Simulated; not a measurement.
# PdRu, PBE: a self-consistent calculation at fixed positions

Program: an electronic-structure code (development build), plane waves with its own PAW datasets. The cell is a known structure type with other elements put in, then strained and with its atoms displaced. It was generated, and needn't be a real material.

## Input

Lengths are in Å, energies in eV and positions fractional. Keys for the starting density, mixing and convergence are left out.

```yaml
crystal:
  lattice:
    - [2.716201, -0.028814, -0.006265]
    - [-0.028814, 2.782426, 0.057247]
    - [-0.008577, 0.078372, 3.803496]
  atoms:
    - { symbol: Pd, position: [0.46706, 0.495236, 0.474909] }
    - { symbol: Ru, position: [0.020155, 0.005644, 0.027505] }
kpoints:
  mp_grid: { grid: [7, 6, 5], shift: [0.5, 0.0, 0.0] }
magnetization:
  spin_polarized: false
scf:
  occupations: { method: gaussian, width: 0.0564 }
  lower_state_search: "off"
hamiltonian:
  pseudopotentials: { kind: paw }
  xc: pbe
basis:
  ecutwfc: 420
```

## Result

- Free energy: -12850.6474 eV per cell, -6425.3237 eV per atom (its zero depends on the PAW datasets)
- Energy extrapolated to zero smearing: -12850.6443 eV per cell
- Valence electrons: 34
- k-points at the start of the run: 106
- Spin: not polarised

Electrons near each atom are the smooth valence density's integral over a sphere (radii in Å: Pd 1.40, Ru 1.40). The spheres may overlap, only waves up to 11 Å⁻¹ are summed, and the values aren't ionic charges.

| Atom | Electrons |
|---|---|
| Pd 1 | 17.60 |
| Ru 2 | 15.21 |

Long-wave Fourier components of the smooth valence density, as its integral over the cell times exp(-iG·r), in electrons:

| h k l | d, Å | Re | Im |
|---|---|---|---|
| 0 0 1 | 3.801 | -2.06 | -4.11 |
| 0 1 0 | 2.780 | -1.97 | -0.64 |
| 1 0 0 | 2.716 | -1.78 | -3.30 |
| 0 1 1 | 2.289 | 15.6 | 0.19 |
| 1 0 -1 | 2.214 | 15.2 | 0.73 |
| 1 0 1 | 2.206 | 14.3 | 1.04 |
| 0 1 -1 | 2.201 | 14.9 | -0.16 |
| 1 -1 0 | 1.963 | 12.6 | 0.75 |
| 1 1 0 | 1.923 | 12.0 | 0.75 |
| 0 0 2 | 1.901 | 11.4 | 0.34 |
| 1 -1 -1 | 1.767 | -1.41 | 0.26 |
| 1 1 1 | 1.734 | -1.17 | -3.67 |
| 1 -1 1 | 1.722 | -1.20 | -3.01 |
| 1 1 -1 | 1.698 | -1.31 | -0.40 |

This state isn't known to be the ground state.
